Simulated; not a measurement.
# C2HF, r2SCAN: a self-consistent calculation at fixed positions

Program: an electronic-structure code (development build), plane waves with its own PAW datasets. The system is an isolated atom, molecule or cluster in a periodic box.

## Input

Lengths are in Å, energies in eV and positions fractional. Keys for the starting density, mixing and convergence are left out.

```yaml
crystal:
  lattice:
    - [10.113969, 0.0, 0.0]
    - [0.0, 11.943416, 0.0]
    - [0.0, 0.0, 12.129213]
  atoms:
    - { symbol: C, position: [0.492348328, 0.452836276, 0.538085238], spin: 0.3333 }
    - { symbol: C, position: [0.505853982, 0.52964281, 0.474148015], spin: 0.3333 }
    - { symbol: H, position: [0.481609875, 0.384820816, 0.593024603], spin: 0.0 }
    - { symbol: F, position: [0.518390125, 0.615179184, 0.406975397], spin: 0.3333 }
kpoints:
  mp_grid: { grid: [1, 1, 1], shift: [0.0, 0.0, 0.0] }
magnetization:
  spin_polarized: true
scf:
  occupations: { method: fermi_dirac }
hamiltonian:
  pseudopotentials: { kind: paw }
  xc: r2scan
basis:
  ecutwfc: 500
total_charge: -1
```

## Result

- Free energy: -1326.3262 eV per cell, -331.5816 eV per atom (its zero depends on the PAW datasets)
- Energy extrapolated to zero smearing: -1326.2877 eV per cell
- Valence electrons: 17
- k-points at the start of the run: 1
- Spin: collinear, with every site's spin moment under 0.01 μB

Electrons near each atom are the smooth valence density's integral over a sphere (radii in Å: C 1.06, H 0.66, F 0.96). The spheres may overlap, only waves up to 11 Å⁻¹ are summed, and the values aren't ionic charges.

| Atom | Electrons |
|---|---|
| C 1 | 4.53 |
| C 2 | 4.93 |
| H 3 | 0.86 |
| F 4 | 6.84 |

Long-wave Fourier components of the smooth valence density, as its integral over the cell times exp(-iG·r), in electrons:

| h k l | d, Å | Re | Im |
|---|---|---|---|
| 0 0 1 | 12.129 | -14.2 | -2.99 |
| 0 1 0 | 11.943 | -13.4 | 3.53 |
| 1 0 0 | 10.114 | -15.3 | 0.64 |
| 0 1 1 | 8.510 | 15.0 | -0.69 |
| 0 1 -1 | 8.510 | 8.79 | -5.00 |
| 1 0 1 | 7.768 | 14.0 | 2.40 |
| 1 0 -1 | 7.768 | 13.0 | -3.44 |
| 1 1 0 | 7.718 | 12.1 | -3.90 |
| 1 -1 0 | 7.718 | 13.4 | 2.98 |
| 1 1 1 | 6.512 | -14.2 | 1.29 |
| 1 1 -1 | 6.512 | -7.41 | 4.99 |
| 1 -1 1 | 6.512 | -9.30 | -4.73 |
| 1 -1 -1 | 6.512 | -14.5 | -0.06 |
| 0 0 2 | 6.065 | 9.30 | 4.71 |

This state isn't known to be the ground state.
